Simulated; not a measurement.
# BaSi2O5Cu, a composed functional: a self-consistent calculation at fixed positions

Program: an electronic-structure code (development build), plane waves with its own PAW datasets. The cell is a known structure type with other elements put in, then strained and with its atoms displaced. It was generated, and needn't be a real material.

## Input

Lengths are in Å, energies in eV and positions fractional. Keys for the starting density, mixing and convergence are left out.

```yaml
crystal:
  lattice:
    - [3.441515, 4.861997, 0.014071]
    - [3.454641, -4.871285, -0.012431]
    - [0.45066, -0.012025, -4.20122]
  atoms:
    - { symbol: Ba, position: [0.006723, 0.002697, 0.999138] }
    - { symbol: Si, position: [0.475228, 0.875081, 0.594623] }
    - { symbol: Si, position: [0.122993, 0.511559, 0.394433] }
    - { symbol: O, position: [0.257673, 0.778198, 0.483991] }
    - { symbol: O, position: [0.536138, 0.093188, 0.749121] }
    - { symbol: O, position: [0.906866, 0.46463, 0.245005] }
    - { symbol: O, position: [0.657321, 0.754977, 0.531219] }
    - { symbol: O, position: [0.214727, 0.328376, 0.465679] }
    - { symbol: Cu, position: [0.581765, 0.421683, 0.515842] }
kpoints:
  mp_grid: { grid: [3, 3, 4], shift: [0.0, 0.0, 0.0] }
magnetization:
  spin_polarized: false
scf:
  occupations: { method: gaussian, width: 0.0356 }
  lower_state_search: "off"
hamiltonian:
  pseudopotentials: { kind: paw }
  xc:
    exchange: { pbe: { weight: 1.0, kappa: 0.701, mu: 0.2519 } }
    correlation: pbe
basis:
  ecutwfc: 420
```

## Result

- Free energy: -16739.6941 eV per cell, -1859.9660 eV per atom (its zero depends on the PAW datasets)
- Energy extrapolated to zero smearing: -16739.6932 eV per cell
- Valence electrons: 67
- k-points at the start of the run: 19
- Spin: not polarised

Electrons near each atom are the smooth valence density's integral over a sphere (radii in Å: Ba 1.40, Si 1.40, O 0.95, Cu 1.40). The spheres may overlap, only waves up to 11 Å⁻¹ are summed, and the values aren't ionic charges.

| Atom | Electrons |
|---|---|
| Ba 1 | 7.30 |
| Si 2 | 9.31 |
| Si 3 | 8.63 |
| O 4 | 6.21 |
| O 5 | 5.93 |
| O 6 | 5.94 |
| O 7 | 5.91 |
| O 8 | 6.00 |
| Cu 9 | 18.75 |

Long-wave Fourier components of the smooth valence density, as its integral over the cell times exp(-iG·r), in electrons:

| h k l | d, Å | Re | Im |
|---|---|---|---|
| 0 1 0 | 5.611 | -11.6 | -4.57 |
| 1 0 0 | 5.600 | -12.0 | 4.14 |
| 1 -1 0 | 4.867 | 4.68 | -9.48 |
| 0 0 1 | 4.201 | -29.1 | 0.95 |
| 0 1 1 | 3.519 | 19.8 | 10.5 |
| 1 0 1 | 3.505 | 18.2 | -13.7 |
| 1 1 0 | 3.429 | 6.98 | -3.04 |
| 1 0 -1 | 3.233 | 20.9 | 10.5 |
| 0 1 -1 | 3.226 | 17.8 | -7.89 |
| 1 -1 -1 | 3.189 | -6.96 | 4.89 |
| 1 -1 1 | 3.172 | -4.21 | 7.45 |
| 1 -2 0 | 2.935 | 1.74 | 14.0 |
| 2 -1 0 | 2.930 | 4.17 | 15.1 |
| 1 1 1 | 2.807 | -11.7 | 3.46 |

This state isn't known to be the ground state.
